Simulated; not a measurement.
# Cu2Au6, r2SCAN: a self-consistent calculation at fixed positions

Program: an electronic-structure code (development build), plane waves with its own PAW datasets. The cell is a slab in vacuum. It was generated, and needn't be a real material.

## Input

Lengths are in Å, energies in eV and positions fractional. Keys for the starting density, mixing and convergence are left out.

```yaml
crystal:
  lattice:
    - [4.017808, 0.0, 0.0]
    - [-0.083111, -4.143394, 0.0]
    - [0.0, 0.0, 17.459464]
  atoms:
    - { symbol: Cu, position: [0.019549, 0.024635, 0.172737], spin: 1.0 }
    - { symbol: Cu, position: [0.942353, 0.018916, 0.402643], spin: 1.0 }
    - { symbol: Au, position: [0.491355, 0.498657, 0.172477], spin: 0.0 }
    - { symbol: Au, position: [0.476709, 0.515243, 0.386852], spin: 0.0 }
    - { symbol: Au, position: [0.461681, 0.994588, 0.051457], spin: 0.0 }
    - { symbol: Au, position: [0.509739, 0.002175, 0.273584], spin: 0.0 }
    - { symbol: Au, position: [0.986346, 0.459354, 0.069957], spin: 0.0 }
    - { symbol: Au, position: [0.962581, 0.519644, 0.290188], spin: 0.0 }
kpoints:
  mp_grid: { grid: [5, 4, 1], shift: [0.0, 0.0, 0.0] }
magnetization:
  spin_polarized: true
scf:
  occupations: { method: fermi_dirac }
hamiltonian:
  pseudopotentials: { kind: paw }
  xc: r2scan
basis:
  ecutwfc: 500
```

## Result

- Free energy: -92240.4273 eV per cell, -11530.0534 eV per atom (its zero depends on the PAW datasets)
- Energy extrapolated to zero smearing: -92240.3821 eV per cell
- Valence electrons: 152
- k-points at the start of the run: 11
- Spin: collinear, with every site's spin moment under 0.01 μB

Electrons near each atom are the smooth valence density's integral over a sphere (radii in Å: Cu 1.40, Au 1.40). The spheres may overlap, only waves up to 11 Å⁻¹ are summed, and the values aren't ionic charges.

| Atom | Electrons |
|---|---|
| Cu 1 | 18.45 |
| Cu 2 | 18.11 |
| Au 3 | 17.96 |
| Au 4 | 17.87 |
| Au 5 | 17.75 |
| Au 6 | 17.97 |
| Au 7 | 17.87 |
| Au 8 | 17.96 |

Long-wave Fourier components of the smooth valence density, as its integral over the cell times exp(-iG·r), in electrons:

| h k l | d, Å | Re | Im |
|---|---|---|---|
| 0 0 1 | 17.459 | 15.2 | -107 |
| 0 0 2 | 8.730 | -18.5 | -5.65 |
| 0 0 3 | 5.820 | 11.5 | -29.8 |
| 0 0 4 | 4.365 | -17.0 | -5.78 |
| 0 1 0 | 4.143 | 3.83 | -4.80 |
| 0 1 1 | 4.031 | -1.46 | -4.40 |
| 0 1 -1 | 4.031 | 3.36 | -3.50 |
| 1 0 0 | 4.017 | 2.66 | 2.90 |
| 1 0 1 | 3.915 | 0.55 | -9.57 |
| 1 0 -1 | 3.915 | -5.45 | -5.34 |
| 0 1 2 | 3.743 | -1.39 | -3.11 |
| 0 1 -2 | 3.743 | 8.28 | -1.19 |
| 1 0 2 | 3.649 | -7.07 | -3.48 |
| 1 0 -2 | 3.649 | 9.62 | -1.15 |

This state isn't known to be the ground state.
